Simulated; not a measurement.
# Sm4Rb2Fe2, PBE: a self-consistent calculation at fixed positions

Program: an electronic-structure code (development build), plane waves with its own PAW datasets. The cell is a known structure type with other elements put in, at an estimated volume. It was generated, and needn't be a real material.

## Input

Lengths are in Å, energies in eV and positions fractional. Keys for the starting density, mixing and convergence are left out.

```yaml
crystal:
  lattice:
    - [0.0, 5.85853935, 0.0]
    - [6.38836874, -2.92926918, 0.0]
    - [3.58154165, 0.0, -6.68936257]
  atoms:
    - { symbol: Sm, position: [0.5357, 0.0714, 0.7101] }
    - { symbol: Sm, position: [0.4643, 0.9286, 0.2899] }
    - { symbol: Rb, position: [0.1752, 0.3504, 0.3686] }
    - { symbol: Rb, position: [0.8248, 0.6496, 0.6314] }
    - { symbol: Fe, position: [0.2493, 0.0, 0.0] }
    - { symbol: Fe, position: [0.7507, 0.0, 0.0] }
    - { symbol: Sm, position: [0.1783, 0.3566, 0.9093] }
    - { symbol: Sm, position: [0.8217, 0.6434, 0.0907] }
kpoints:
  mp_grid: { grid: [4, 3, 3], shift: [0.0, 0.0, 0.5] }
magnetization:
  spin_polarized: true
scf:
  occupations: { method: fermi_dirac }
hamiltonian:
  pseudopotentials: { kind: paw }
  xc: pbe
basis:
  ecutwfc: 420
```

## Result

- Free energy: -48468.8373 eV per cell, -6058.6047 eV per atom (its zero depends on the PAW datasets)
- Energy extrapolated to zero smearing: -48468.3363 eV per cell
- Valence electrons: 114
- k-points at the start of the run: 19
- Spin: collinear
- Total spin moment of the cell: about 23.0 μB

Electrons near each atom are the smooth valence density's integral over a sphere (radii in Å: Sm 1.40, Rb 1.40, Fe 1.40). The spheres may overlap, only waves up to 11 Å⁻¹ are summed, and the values aren't ionic charges. The spin moments are the program's own, from other spheres that don't overlap.

| Atom | Electrons | Spin moment, μB |
|---|---|---|
| Sm 1 | 13.98 | 5.54 |
| Sm 2 | 13.98 | 5.54 |
| Rb 3 | 7.51 | 0.10 |
| Rb 4 | 7.51 | 0.10 |
| Fe 5 | 15.93 | -1.30 |
| Fe 6 | 15.93 | -1.30 |
| Sm 7 | 13.97 | 5.56 |
| Sm 8 | 13.97 | 5.56 |

Long-wave Fourier components of the smooth valence density, as its integral over the cell times exp(-iG·r), in electrons:

| h k l | d, Å | Re | Im |
|---|---|---|---|
| 0 0 1 | 6.689 | 36.3 | 0.00 |
| 0 1 1 | 5.891 | 29.2 | 0.00 |
| 0 1 0 | 5.632 | 28.3 | 0.00 |
| 1 -1 0 | 5.197 | -7.54 | 0.00 |
| 1 0 0 | 5.197 | -7.54 | 0.00 |
| 1 -1 -1 | 4.621 | 9.29 | 0.00 |
| 1 0 1 | 4.621 | 9.29 | 0.00 |
| 0 1 2 | 3.758 | 23.3 | 0.00 |
| 1 -1 1 | 3.729 | 10.8 | 0.00 |
| 1 0 -1 | 3.729 | 10.8 | 0.00 |
| 0 1 -1 | 3.559 | 2.90 | 0.00 |
| 1 -2 -1 | 3.433 | -18.7 | 0.00 |
| 1 1 1 | 3.433 | -18.7 | 0.00 |
| 0 0 2 | 3.345 | 14.8 | 0.00 |

This state isn't known to be the ground state. An open f shell has many self-consistent states, and a run often ends in a higher one.
